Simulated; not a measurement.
# Au4Tm4Mg4, PBE: a self-consistent calculation at fixed positions

Program: an electronic-structure code (development build), plane waves with its own PAW datasets. The cell is a known structure type with other elements put in, at an estimated volume. It was generated, and needn't be a real material.

## Input

Lengths are in Å, energies in eV and positions fractional. Keys for the starting density, mixing and convergence are left out.

```yaml
crystal:
  lattice:
    - [7.395189, 0.0, 0.0]
    - [0.0, 4.36861, 0.0]
    - [0.0, 0.0, 8.659101]
  atoms:
    - { symbol: Au, position: [0.2653, 0.25, 0.37258] }
    - { symbol: Au, position: [0.2347, 0.75, 0.87258] }
    - { symbol: Au, position: [0.7653, 0.25, 0.12742] }
    - { symbol: Au, position: [0.7347, 0.75, 0.62742] }
    - { symbol: Tm, position: [0.03405, 0.25, 0.67447] }
    - { symbol: Tm, position: [0.46595, 0.75, 0.17447] }
    - { symbol: Tm, position: [0.53405, 0.25, 0.82553] }
    - { symbol: Tm, position: [0.96595, 0.75, 0.32553] }
    - { symbol: Mg, position: [0.1391, 0.25, 0.0618] }
    - { symbol: Mg, position: [0.3609, 0.75, 0.5618] }
    - { symbol: Mg, position: [0.6391, 0.25, 0.4382] }
    - { symbol: Mg, position: [0.8609, 0.75, 0.9382] }
kpoints:
  mp_grid: { grid: [3, 4, 2], shift: [0.5, 0.0, 0.5] }
magnetization:
  spin_polarized: false
scf:
  occupations: { method: fermi_dirac, width: 0.0474 }
  lower_state_search: "off"
hamiltonian:
  pseudopotentials: { kind: paw }
  xc: pbe
basis:
  ecutwfc: 420
```

## Result

- Free energy: -111946.0087 eV per cell, -9328.8341 eV per atom (its zero depends on the PAW datasets)
- Energy extrapolated to zero smearing: -111945.7204 eV per cell
- Valence electrons: 208
- k-points at the start of the run: 6
- Spin: not polarised

Electrons near each atom are the smooth valence density's integral over a sphere (radii in Å: Au 1.40, Tm 1.40, Mg 1.40). The spheres may overlap, only waves up to 11 Å⁻¹ are summed, and the values aren't ionic charges.

| Atom | Electrons |
|---|---|
| Au 1 | 17.93 |
| Au 2 | 17.93 |
| Au 3 | 17.93 |
| Au 4 | 17.93 |
| Tm 5 | 20.82 |
| Tm 6 | 20.82 |
| Tm 7 | 20.82 |
| Tm 8 | 20.82 |
| Mg 9 | 8.99 |
| Mg 10 | 8.99 |
| Mg 11 | 8.99 |
| Mg 12 | 8.99 |

Long-wave Fourier components of the smooth valence density, as the integral over the cell of the density times exp(-iG·r), in electrons:

| h k l | d, Å | Re | Im |
|---|---|---|---|
| 1 0 1 | 5.623 | -10.7 | 0.00 |
| 1 0 -1 | 5.623 | -10.7 | 0.00 |
| 0 0 2 | 4.330 | -21.9 | 0.00 |
| 0 1 1 | 3.900 | 11.1 | 0.00 |
| 0 1 -1 | 3.900 | -11.1 | 0.00 |
| 1 0 2 | 3.736 | 26.1 | 0.00 |
| 1 0 -2 | 3.736 | -26.1 | 0.00 |
| 2 0 0 | 3.698 | 4.42 | 0.00 |
| 1 1 1 | 3.450 | 21.5 | 0.00 |
| 1 1 -1 | 3.450 | 21.5 | 0.00 |
| 1 -1 1 | 3.450 | -21.5 | 0.00 |
| 1 -1 -1 | 3.450 | -21.5 | 0.00 |
| 2 0 1 | 3.401 | 20.8 | 0.00 |
| 2 0 -1 | 3.401 | -20.8 | 0.00 |

This state isn't known to be the ground state. Spin polarisation was switched off, and a magnetic state may lie much lower.
